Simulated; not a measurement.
# NaCd4As3, PBE0: a self-consistent calculation at fixed positions

Program: an electronic-structure code (development build), plane waves with its own PAW datasets. The cell is strained, with displaced atoms. It was generated, and needn't be a real material.

## Input

Lengths are in Å, energies in eV and positions fractional. Keys for the starting density, mixing and convergence are left out.

```yaml
crystal:
  lattice:
    - [2.173554, 3.700175, -0.034023]
    - [-2.235353, 3.735854, -0.008636]
    - [-0.043386, -2.54075, 11.03749]
  atoms:
    - { symbol: Na, position: [0.522319, 0.48709, 0.503205] }
    - { symbol: Cd, position: [0.093463, 0.101777, 0.288756] }
    - { symbol: Cd, position: [0.900151, 0.897303, 0.707327] }
    - { symbol: Cd, position: [0.289454, 0.298915, 0.901068] }
    - { symbol: Cd, position: [0.695006, 0.700407, 0.106798] }
    - { symbol: As, position: [0.238529, 0.196974, 0.661705] }
    - { symbol: As, position: [0.784584, 0.798618, 0.341793] }
    - { symbol: As, position: [0.995151, 0.011084, 0.002869] }
kpoints:
  mp_grid: { grid: [4, 3, 1], shift: [0, 0, 0] }
magnetization:
  spin_polarized: false
scf:
  occupations: { method: fermi_dirac }
hamiltonian:
  pseudopotentials: { kind: paw }
  xc: pbe0
basis:
  ecutwfc: 420
```

## Result

The hybrid ran on the mesh above. Its free energy and density were then corrected to a 5×5×2 mesh, by adding the change that a PBE run showed between the two meshes.

- Free energy: -49090.1088 eV per cell, -6136.2636 eV per atom (its zero depends on the PAW datasets)
- Valence electrons: 134
- k-points at the start of the run: 7
- Spin: not polarised

Electrons near each atom are the smooth valence density's integral over a sphere (radii in Å: Na 1.40, Cd 1.40, As 1.40). The spheres may overlap, only waves up to 11 Å⁻¹ are summed, and the values aren't ionic charges.

| Atom | Electrons |
|---|---|
| Na 1 | 8.27 |
| Cd 2 | 18.87 |
| Cd 3 | 18.88 |
| Cd 4 | 18.75 |
| Cd 5 | 18.76 |
| As 6 | 14.27 |
| As 7 | 14.26 |
| As 8 | 14.16 |

Long-wave Fourier components of the smooth valence density, as its integral over the cell times exp(-iG·r), in electrons:

| h k l | d, Å | Re | Im |
|---|---|---|---|
| 0 0 1 | 11.022 | 11.2 | -0.80 |
| 0 0 2 | 5.511 | -11.1 | -1.76 |
| 0 1 0 | 3.796 | 26.9 | -1.25 |
| 1 0 0 | 3.734 | 23.8 | 1.17 |
| 0 1 -1 | 3.718 | -17.0 | -1.19 |
| 1 1 -1 | 3.699 | 22.5 | -0.53 |
| 1 0 -1 | 3.683 | -16.3 | -0.73 |
| 0 0 3 | 3.674 | 37.0 | 0.66 |
| 1 1 0 | 3.618 | -17.0 | -0.72 |
| 0 1 1 | 3.473 | 18.8 | -1.07 |
| 1 0 1 | 3.406 | 22.2 | -2.84 |
| 1 1 -2 | 3.405 | 22.9 | 0.18 |
| 0 1 -2 | 3.301 | -37.3 | -1.51 |
| 1 0 -2 | 3.294 | -35.0 | -2.16 |

This state isn't known to be the ground state.
